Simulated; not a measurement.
# K2Yb2S4, r2SCAN with spin-orbit coupling: a self-consistent calculation at fixed positions

Program: an electronic-structure code (development build), plane waves with its own PAW datasets. The cell matches entry 2020016 of the Crystallography Open Database, at 0.985 times its volume per atom.

## Input

Lengths are in Å, energies in eV and positions fractional. Keys for the starting density, mixing and convergence are left out.

```yaml
crystal:
  lattice:
    - [1.970633, 3.413237, 0.0]
    - [-1.970633, 1.137749, 7.232868]
    - [3.941266, -2.275488, 7.232868]
  atoms:
    - { symbol: K, position: [0.0, 0.0, 0.0] }
    - { symbol: K, position: [0.5, 0.5, 0.5] }
    - { symbol: Yb, position: [0.0, 0.0, 0.5], spin: 1, spin_axis: [0.46121, -0.26628, 0.84639] }
    - { symbol: Yb, position: [0.5, 0.5, 0.0], spin: -1, spin_axis: [0.46121, -0.26628, 0.84639] }
    - { symbol: S, position: [0.0, 0.46692, 0.23346] }
    - { symbol: S, position: [0.5, 0.96692, 0.73346] }
    - { symbol: S, position: [0.0, 0.53308, 0.76654] }
    - { symbol: S, position: [0.5, 0.03308, 0.26654] }
kpoints:
  mp_grid: { grid: [5, 3, 3], shift: [0.5, 0.0, 0.5] }
magnetization:
  noncollinear: true
  spin_orbit: true
scf:
  occupations: { method: fermi_dirac, width: 0.0148 }
hamiltonian:
  pseudopotentials: { kind: paw_fr }
  xc: r2scan
basis:
  ecutwfc: 500
```

## Result

- Free energy: -34285.5311 eV per cell, -4285.6914 eV per atom (its zero depends on the PAW datasets)
- Energy extrapolated to zero smearing: -34285.5294 eV per cell
- Valence electrons: 90
- k-points at the start of the run: 15
- Spin: spinor wavefunctions
- Total spin moment of the cell: about (0.0, 0.0, 0.0) μB

Electrons near each atom are the smooth valence density's integral over a sphere (radii in Å: K 1.40, Yb 1.40, S 1.32). The spheres may overlap, only waves up to 11 Å⁻¹ are summed, and the values aren't ionic charges. The spin moments are the program's own, under a smooth weight round each atom that overlaps its neighbours', so an atom can show some of a neighbour's spin and they needn't add up to the total.

| Atom | Electrons | Spin moment (x, y, z), μB |
|---|---|---|
| K 1 | 7.88 | 0.00, 0.00, 0.00 |
| K 2 | 7.88 | 0.00, 0.00, 0.00 |
| Yb 3 | 21.93 | 0.32, -0.19, 0.59 |
| Yb 4 | 21.93 | -0.32, 0.19, -0.59 |
| S 5 | 5.44 | -0.01, 0.00, -0.01 |
| S 6 | 5.44 | 0.01, 0.00, 0.01 |
| S 7 | 5.44 | -0.01, 0.00, -0.01 |
| S 8 | 5.44 | 0.01, 0.00, 0.01 |

Long-wave Fourier components of the smooth valence density, as its integral over the cell times exp(-iG·r), in electrons:

| h k l | d, Å | Re | Im |
|---|---|---|---|
| 0 1 1 | 7.233 | -34.8 | 0.00 |
| 0 2 2 | 3.616 | 36.0 | 0.00 |
| 1 0 1 | 3.372 | -22.2 | 0.00 |
| 1 0 -1 | 3.372 | -22.2 | 0.00 |
| 0 1 -1 | 3.372 | -22.2 | 0.00 |
| 1 1 0 | 3.256 | 32.9 | 0.00 |
| 1 -1 0 | 3.256 | 32.9 | 0.00 |
| 0 0 2 | 3.256 | 32.9 | 0.00 |
| 0 2 0 | 2.889 | 50.9 | 0.00 |
| 1 1 2 | 2.889 | 50.9 | 0.00 |
| 1 -1 -2 | 2.889 | 50.9 | 0.00 |
| 1 -2 -1 | 2.683 | -17.0 | 0.00 |
| 1 2 1 | 2.683 | -17.0 | 0.00 |
| 0 1 3 | 2.683 | -17.0 | 0.00 |

This state isn't known to be the ground state.
